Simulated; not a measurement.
# O8TaRb3, PBE: a self-consistent calculation at fixed positions

Program: an electronic-structure code (development build), plane waves with its own PAW datasets. The cell is strained, with displaced atoms. It was generated, and needn't be a real material.

## Input

Lengths are in Å, energies in eV and positions fractional. Keys for the starting density, mixing and convergence are left out.

```yaml
crystal:
  lattice:
    - [-3.470495, 3.61233, 3.92902]
    - [3.733061, -3.708232, 4.242623]
    - [3.435774, 3.67351, -4.012919]
  atoms:
    - { symbol: O, position: [0.363175, 0.361388, 0.283618] }
    - { symbol: O, position: [0.644494, 0.942904, 0.994363] }
    - { symbol: O, position: [0.09814, 0.044112, 0.741485] }
    - { symbol: O, position: [0.942388, 0.652665, 0.978601] }
    - { symbol: Ta, position: [0.009099, 0.029334, 0.018005] }
    - { symbol: Rb, position: [0.503731, 0.525851, 0.028421] }
    - { symbol: O, position: [0.275495, 0.239224, 0.379959] }
    - { symbol: O, position: [0.724916, 0.152249, 0.999586] }
    - { symbol: O, position: [0.83748, 0.825283, 0.547695] }
    - { symbol: O, position: [0.162854, 0.753999, 0.023178] }
    - { symbol: Rb, position: [0.752772, 0.243015, 0.492293] }
    - { symbol: Rb, position: [0.217382, 0.715418, 0.484955] }
kpoints:
  mp_grid: { grid: [4, 3, 4], shift: [0.5, 0.0, 0.5] }
magnetization:
  spin_polarized: false
scf:
  occupations: { method: fermi_dirac }
  lower_state_search: "off"
hamiltonian:
  pseudopotentials: { kind: paw }
  xc: pbe
basis:
  ecutwfc: 420
```

## Result

- Free energy: -24267.1717 eV per cell, -2022.2643 eV per atom (its zero depends on the PAW datasets)
- Energy extrapolated to zero smearing: -24267.1691 eV per cell
- Valence electrons: 88
- k-points at the start of the run: 24
- Spin: not polarised

Electrons near each atom are the smooth valence density's integral over a sphere (radii in Å: O 0.95, Ta 1.40, Rb 1.40). The spheres may overlap, only waves up to 11 Å⁻¹ are summed, and the values aren't ionic charges.

| Atom | Electrons |
|---|---|
| O 1 | 5.84 |
| O 2 | 5.80 |
| O 3 | 5.60 |
| O 4 | 5.96 |
| Ta 5 | 11.27 |
| Rb 6 | 7.49 |
| O 7 | 5.91 |
| O 8 | 5.79 |
| O 9 | 5.53 |
| O 10 | 5.97 |
| Rb 11 | 7.49 |
| Rb 12 | 7.50 |

Long-wave Fourier components of the smooth valence density, as the integral over the cell of the density times exp(-iG·r), in electrons:

| h k l | d, Å | Re | Im |
|---|---|---|---|
| 0 1 0 | 5.559 | 11.9 | 0.46 |
| 0 1 -1 | 5.496 | 14.8 | -2.18 |
| 1 0 0 | 5.373 | 11.2 | -1.26 |
| 1 0 -1 | 5.217 | 11.1 | -2.62 |
| 1 -1 0 | 5.127 | 11.8 | -1.60 |
| 0 0 1 | 5.084 | 14.1 | -5.02 |
| 1 1 -1 | 4.079 | 0.84 | -1.99 |
| 1 -1 1 | 3.642 | 3.79 | -0.60 |
| 1 -1 -1 | 3.579 | 1.08 | 4.56 |
| 0 2 -1 | 3.293 | 16.2 | -17.5 |
| 1 1 0 | 3.228 | 14.6 | 15.0 |
| 1 1 -2 | 3.136 | 15.6 | 20.0 |
| 2 0 -1 | 3.100 | 12.8 | -15.6 |
| 1 -2 1 | 3.078 | -1.68 | 17.0 |

This state isn't known to be the ground state.
